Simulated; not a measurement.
# AlS8Mo4, r2SCAN: a self-consistent calculation at fixed positions

Program: an electronic-structure code (development build), plane waves with its own PAW datasets. The cell matches entry 8104190 of the Crystallography Open Database, at 1.025 times its volume per atom.

## Input

Lengths are in Å, energies in eV and positions fractional. Keys for the starting density, mixing and convergence are left out.

```yaml
crystal:
  lattice:
    - [0.0, 4.899595, 4.899595]
    - [4.899595, 0.0, 4.899595]
    - [4.899595, 4.899595, 0.0]
  atoms:
    - { symbol: Al, position: [0.0, 0.0, 0.0] }
    - { symbol: S, position: [0.6345, 0.6345, 0.6345] }
    - { symbol: S, position: [0.0965, 0.6345, 0.6345] }
    - { symbol: S, position: [0.6345, 0.6345, 0.0965] }
    - { symbol: S, position: [0.6345, 0.0965, 0.6345] }
    - { symbol: S, position: [0.1337, 0.1337, 0.1337] }
    - { symbol: S, position: [0.5989, 0.1337, 0.1337] }
    - { symbol: S, position: [0.1337, 0.1337, 0.5989] }
    - { symbol: S, position: [0.1337, 0.5989, 0.1337] }
    - { symbol: Mo, position: [0.3972, 0.3972, 0.3972] }
    - { symbol: Mo, position: [0.8084, 0.3972, 0.3972] }
    - { symbol: Mo, position: [0.3972, 0.3972, 0.8084] }
    - { symbol: Mo, position: [0.3972, 0.8084, 0.3972] }
kpoints:
  mp_grid: { grid: [3, 3, 3], shift: [0.0, 0.0, 0.0] }
magnetization:
  spin_polarized: false
scf:
  occupations: { method: gaussian, width: 0.241 }
  lower_state_search: "off"
hamiltonian:
  pseudopotentials: { kind: paw }
  xc: r2scan
basis:
  ecutwfc: 500
```

## Result

- Free energy: -27670.2818 eV per cell, -2128.4832 eV per atom (its zero depends on the PAW datasets)
- Energy extrapolated to zero smearing: -27670.1741 eV per cell
- Valence electrons: 107
- k-points at the start of the run: 4
- Spin: not polarised

Electrons near each atom are the smooth valence density's integral over a sphere (radii in Å: Al 1.40, S 1.32, Mo 1.40). The spheres may overlap, only waves up to 11 Å⁻¹ are summed, and the values aren't ionic charges.

| Atom | Electrons |
|---|---|
| Al 1 | 2.44 |
| S 2 | 5.55 |
| S 3 | 5.55 |
| S 4 | 5.55 |
| S 5 | 5.55 |
| S 6 | 5.49 |
| S 7 | 5.49 |
| S 8 | 5.49 |
| S 9 | 5.49 |
| Mo 10 | 12.82 |
| Mo 11 | 12.82 |
| Mo 12 | 12.82 |
| Mo 13 | 12.82 |

Long-wave Fourier components of the smooth valence density, as its integral over the cell times exp(-iG·r), in electrons:

| h k l | d, Å | Re | Im |
|---|---|---|---|
| 0 0 1 | 5.658 | -21.7 | -9.93 |
| 0 1 0 | 5.658 | -21.7 | -9.93 |
| 1 0 0 | 5.658 | -21.7 | -9.93 |
| 1 1 1 | 5.658 | -21.7 | 9.93 |
| 0 1 1 | 4.900 | 9.65 | 0.00 |
| 1 0 1 | 4.900 | 9.65 | 0.00 |
| 1 1 0 | 4.900 | 9.65 | 0.00 |
| 0 1 -1 | 3.465 | 3.75 | 0.00 |
| 1 0 -1 | 3.465 | 3.75 | 0.00 |
| 1 1 2 | 3.465 | 3.75 | 0.00 |
| 1 2 1 | 3.465 | 3.75 | 0.00 |
| 1 -1 0 | 3.465 | 3.75 | 0.00 |
| 2 1 1 | 3.465 | 3.75 | 0.00 |
| 0 1 2 | 2.955 | 7.19 | -10.3 |

This state isn't known to be the ground state.
